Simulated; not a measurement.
# Pd2LiSn, PBE0: a self-consistent calculation at fixed positions

Program: an electronic-structure code (development build), plane waves with its own PAW datasets. The cell is a known structure type with other elements put in, at an estimated volume. It was generated, and needn't be a real material.

## Input

Lengths are in Å, energies in eV and positions fractional. Keys for the starting density, mixing and convergence are left out.

```yaml
crystal:
  lattice:
    - [0.0, 3.141506, 3.141506]
    - [3.141506, 0.0, 3.141506]
    - [3.141506, 3.141506, 0.0]
  atoms:
    - { symbol: Pd, position: [0.25, 0.25, 0.25], spin: 1.0 }
    - { symbol: Pd, position: [0.75, 0.75, 0.75], spin: 1.0 }
    - { symbol: Li, position: [0.5, 0.5, 0.5] }
    - { symbol: Sn, position: [0.0, 0.0, 0.0] }
kpoints:
  mp_grid: { grid: [3, 3, 3], shift: [0, 0, 0] }
magnetization:
  spin_polarized: true
scf:
  occupations: { method: fermi_dirac }
hamiltonian:
  pseudopotentials: { kind: paw }
  xc: pbe0
basis:
  ecutwfc: 420
```

## Result

The hybrid ran on the mesh above. Its free energy and density were then corrected to a 5×5×5 mesh, by adding the change that a PBE run showed between the two meshes.

- Free energy: -20184.8624 eV per cell, -5046.2156 eV per atom (its zero depends on the PAW datasets)
- Valence electrons: 53
- k-points at the start of the run: 4
- Spin: collinear
- Total spin moment of the cell: about 0.2 μB

Electrons near each atom are the smooth valence density's integral over a sphere (radii in Å: Pd 1.40, Li 1.40, Sn 1.40). The spheres may overlap, only waves up to 11 Å⁻¹ are summed, and the values aren't ionic charges. The spin moments are the program's own, from other spheres that don't overlap.

| Atom | Electrons | Spin moment, μB |
|---|---|---|
| Pd 1 | 17.39 | 0.03 |
| Pd 2 | 17.39 | 0.03 |
| Li 3 | 2.99 | 0.02 |
| Sn 4 | 12.40 | 0.04 |

Long-wave Fourier components of the smooth valence density, as its integral over the cell times exp(-iG·r), in electrons:

| h k l | d, Å | Re | Im |
|---|---|---|---|
| 0 0 1 | 3.627 | 7.30 | 0.00 |
| 0 1 0 | 3.627 | 7.30 | 0.00 |
| 1 0 0 | 3.627 | 7.30 | 0.00 |
| 1 1 1 | 3.627 | 7.30 | 0.00 |
| 0 1 1 | 3.142 | -13.8 | 0.00 |
| 1 0 1 | 3.142 | -13.8 | 0.00 |
| 1 1 0 | 3.142 | -13.8 | 0.00 |
| 1 2 1 | 2.221 | 24.7 | 0.00 |
| 2 1 1 | 2.221 | 24.7 | 0.00 |
| 0 1 -1 | 2.221 | 24.7 | 0.00 |
| 1 0 -1 | 2.221 | 24.7 | 0.00 |
| 1 1 2 | 2.221 | 24.7 | 0.00 |
| 1 -1 0 | 2.221 | 24.7 | 0.00 |
| 0 1 2 | 1.894 | 3.39 | 0.00 |

This state isn't known to be the ground state.
